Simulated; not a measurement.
# O6WK2Ni, a composed functional: a self-consistent calculation at fixed positions

Program: an electronic-structure code (development build), plane waves with its own PAW datasets. The cell is a known structure type with other elements put in, at an estimated volume. It was generated, and needn't be a real material.

## Input

Lengths are in Å, energies in eV and positions fractional. Keys for the starting density, mixing and convergence are left out.

```yaml
crystal:
  lattice:
    - [0.0, 3.98375, 3.98375]
    - [3.98375, 0.0, 3.98375]
    - [3.98375, 3.98375, 0.0]
  atoms:
    - { symbol: O, position: [0.77, 0.23, 0.23] }
    - { symbol: O, position: [0.23, 0.77, 0.23] }
    - { symbol: O, position: [0.23, 0.77, 0.77] }
    - { symbol: O, position: [0.77, 0.23, 0.77] }
    - { symbol: O, position: [0.23, 0.23, 0.77] }
    - { symbol: O, position: [0.77, 0.77, 0.23] }
    - { symbol: W, position: [0.0, 0.0, 0.0] }
    - { symbol: K, position: [0.25, 0.25, 0.25] }
    - { symbol: K, position: [0.75, 0.75, 0.75] }
    - { symbol: Ni, position: [0.5, 0.5, 0.5] }
kpoints:
  mp_grid: { grid: [4, 4, 4], shift: [0.0, 0.0, 0.0] }
magnetization:
  spin_polarized: false
scf:
  occupations: { method: methfessel_paxton, width: 0.2035 }
  lower_state_search: "off"
hamiltonian:
  pseudopotentials: { kind: paw }
  xc: { exchange: r2scan, correlation: pbe }
basis:
  ecutwfc: 500
```

## Result

- Free energy: -22736.1161 eV per cell, -2273.6116 eV per atom (its zero depends on the PAW datasets)
- Energy extrapolated to zero smearing: -22736.1166 eV per cell
- Valence electrons: 86
- k-points at the start of the run: 8
- Spin: not polarised

Electrons near each atom are the smooth valence density's integral over a sphere (radii in Å: O 0.95, W 1.40, K 1.40, Ni 1.38). The spheres may overlap, only waves up to 11 Å⁻¹ are summed, and the values aren't ionic charges.

| Atom | Electrons |
|---|---|
| O 1 | 5.75 |
| O 2 | 5.75 |
| O 3 | 5.75 |
| O 4 | 5.75 |
| O 5 | 5.75 |
| O 6 | 5.75 |
| W 7 | 14.42 |
| K 8 | 7.91 |
| K 9 | 7.91 |
| Ni 10 | 17.05 |

Long-wave Fourier components of the smooth valence density, as its integral over the cell times exp(-iG·r), in electrons:

| h k l | d, Å | Re | Im |
|---|---|---|---|
| 0 1 0 | 4.600 | -1.40 | 0.00 |
| 1 0 0 | 4.600 | -1.40 | 0.00 |
| 0 0 1 | 4.600 | -1.40 | 0.00 |
| 1 1 1 | 4.600 | -1.40 | 0.00 |
| 1 1 0 | 3.984 | 22.0 | 0.00 |
| 0 1 1 | 3.984 | 22.0 | 0.00 |
| 1 0 1 | 3.984 | 22.0 | 0.00 |
| 1 -1 0 | 2.817 | 21.0 | 0.00 |
| 0 1 -1 | 2.817 | 21.0 | 0.00 |
| 1 0 -1 | 2.817 | 21.0 | 0.00 |
| 1 2 1 | 2.817 | 21.0 | 0.00 |
| 2 1 1 | 2.817 | 21.0 | 0.00 |
| 1 1 2 | 2.817 | 21.0 | 0.00 |
| 0 2 1 | 2.402 | -7.45 | 0.00 |

This state isn't known to be the ground state.
